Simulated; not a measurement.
# Cs2Pb2F6, a composed functional: a self-consistent calculation at fixed positions

Program: an electronic-structure code (development build), plane waves with its own PAW datasets. The cell matches entry 1525672 of the Crystallography Open Database, at 1.025 times its volume per atom.

## Input

Lengths are in Å, energies in eV and positions fractional. Keys for the starting density, mixing and convergence are left out.

```yaml
crystal:
  lattice:
    - [3.45277019, 1.99345621, 5.41713206]
    - [-3.45277019, 1.99345621, 5.41713206]
    - [0.0, -3.9869225, 5.41713206]
  atoms:
    - { symbol: Cs, position: [0.2428, 0.2428, 0.2428] }
    - { symbol: Cs, position: [0.7428, 0.7428, 0.7428] }
    - { symbol: Pb, position: [0.9924, 0.9924, 0.9924] }
    - { symbol: Pb, position: [0.4924, 0.4924, 0.4924] }
    - { symbol: F, position: [0.7819, 0.6854, 0.2827] }
    - { symbol: F, position: [0.2827, 0.7819, 0.6854] }
    - { symbol: F, position: [0.6854, 0.2827, 0.7819] }
    - { symbol: F, position: [0.7827, 0.1854, 0.2819] }
    - { symbol: F, position: [0.1854, 0.2819, 0.7827] }
    - { symbol: F, position: [0.2819, 0.7827, 0.1854] }
kpoints:
  mp_grid: { grid: [3, 3, 3], shift: [0.0, 0.0, 0.0] }
magnetization:
  spin_polarized: false
scf:
  occupations: { method: fermi_dirac }
  lower_state_search: "off"
hamiltonian:
  pseudopotentials: { kind: paw }
  xc:
    exchange: { pbe: { weight: 1.0, kappa: 0.577, mu: 0.1796 } }
    correlation: pbe
basis:
  ecutwfc: 420
```

## Result

- Free energy: -39743.8339 eV per cell, -3974.3834 eV per atom (its zero depends on the PAW datasets)
- Energy extrapolated to zero smearing: -39743.8339 eV per cell
- Valence electrons: 88
- k-points at the start of the run: 6
- Spin: not polarised

Electrons near each atom are the smooth valence density's integral over a sphere (radii in Å: Cs 1.40, Pb 1.40, F 0.96). The spheres may overlap, only waves up to 11 Å⁻¹ are summed, and the values aren't ionic charges.

| Atom | Electrons |
|---|---|
| Cs 1 | 6.68 |
| Cs 2 | 6.68 |
| Pb 3 | 11.82 |
| Pb 4 | 11.82 |
| F 5 | 6.66 |
| F 6 | 6.66 |
| F 7 | 6.66 |
| F 8 | 6.66 |
| F 9 | 6.66 |
| F 10 | 6.66 |

Long-wave Fourier components of the smooth valence density, as its integral over the cell times exp(-iG·r), in electrons:

| h k l | d, Å | Re | Im |
|---|---|---|---|
| 0 1 1 | 4.816 | 21.6 | -4.20 |
| 1 0 1 | 4.816 | 21.6 | -4.20 |
| 1 1 0 | 4.816 | 21.6 | -4.20 |
| 0 1 -1 | 3.453 | 12.8 | 0.00 |
| 1 -1 0 | 3.453 | 12.8 | 0.00 |
| 1 0 -1 | 3.453 | 12.8 | 0.00 |
| 1 2 1 | 3.361 | 12.7 | -0.10 |
| 1 1 2 | 3.361 | 12.7 | -0.10 |
| 2 1 1 | 3.361 | 12.7 | -0.10 |
| 0 1 2 | 2.912 | 12.4 | 0.01 |
| 0 2 1 | 2.912 | -12.4 | -0.01 |
| 1 2 0 | 2.912 | 12.4 | 0.01 |
| 2 0 1 | 2.912 | 12.4 | 0.01 |
| 2 1 0 | 2.912 | -12.4 | -0.01 |

This state isn't known to be the ground state.
